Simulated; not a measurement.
# MnNLi, PBE0: a self-consistent calculation at fixed positions

Program: an electronic-structure code (development build), plane waves with its own PAW datasets. The cell is a known structure type with other elements put in, at an estimated volume. It was generated, and needn't be a real material.

## Input

Lengths are in Å, energies in eV and positions fractional. Keys for the starting density, mixing and convergence are left out.

```yaml
crystal:
  lattice:
    - [1.93273, 3.347582, 0.0]
    - [-1.93273, 3.347582, 0.0]
    - [0.0, 0.0, 3.641225]
  atoms:
    - { symbol: Mn, position: [0.6667, 0.6666, 0.0], spin: 3.15 }
    - { symbol: "N", position: [0.6667, 0.6666, 0.5] }
    - { symbol: Li, position: [0.0, 0.0, 0.5] }
  symmetry: { detect: false, time_reversal: true }
kpoints:
  mp_grid: { grid: [3, 3, 3], shift: [0, 0, 0] }
magnetization:
  spin_polarized: true
scf:
  occupations: { method: fermi_dirac }
hamiltonian:
  pseudopotentials: { kind: paw }
  xc: pbe0
basis:
  ecutwfc: 420
```

## Result

The hybrid ran on the mesh above. Its free energy and density were then corrected to a 5×5×5 mesh, by adding the change that a PBE run showed between the two meshes.

- Free energy: -4486.9500 eV per cell, -1495.6500 eV per atom (its zero depends on the PAW datasets)
- Valence electrons: 23
- k-points at the start of the run: 14
- Spin: collinear
- Total spin moment of the cell: about 3.6 μB

Electrons near each atom are the smooth valence density's integral over a sphere (radii in Å: Mn 1.40, N 1.02, Li 1.40). The spheres may overlap, only waves up to 11 Å⁻¹ are summed, and the values aren't ionic charges. The spin moments are the program's own, from other spheres that don't overlap.

| Atom | Electrons | Spin moment, μB |
|---|---|---|
| Mn 1 | 14.83 | 3.17 |
| N 2 | 4.93 | -0.31 |
| Li 3 | 2.85 | -0.02 |

Long-wave Fourier components of the smooth valence density, as its integral over the cell times exp(-iG·r), in electrons:

| h k l | d, Å | Re | Im |
|---|---|---|---|
| 0 0 1 | 3.641 | 5.30 | 0.00 |
| 1 0 0 | 3.348 | -5.39 | 12.7 |
| 0 1 0 | 3.348 | -5.37 | 12.7 |
| 1 1 0 | 3.348 | -5.40 | -12.7 |
| 0 1 1 | 2.464 | -4.77 | 5.40 |
| 0 1 -1 | 2.464 | -4.77 | 5.40 |
| 1 0 1 | 2.464 | -4.74 | 5.33 |
| 1 0 -1 | 2.464 | -4.74 | 5.33 |
| 1 1 1 | 2.464 | -4.74 | -5.35 |
| 1 1 -1 | 2.464 | -4.74 | -5.35 |
| 1 -1 0 | 1.933 | 10.6 | -0.01 |
| 2 1 0 | 1.933 | 10.8 | 0.00 |
| 1 2 0 | 1.933 | 10.6 | 0.01 |
| 0 0 2 | 1.821 | 9.73 | 0.00 |

This state isn't known to be the ground state.
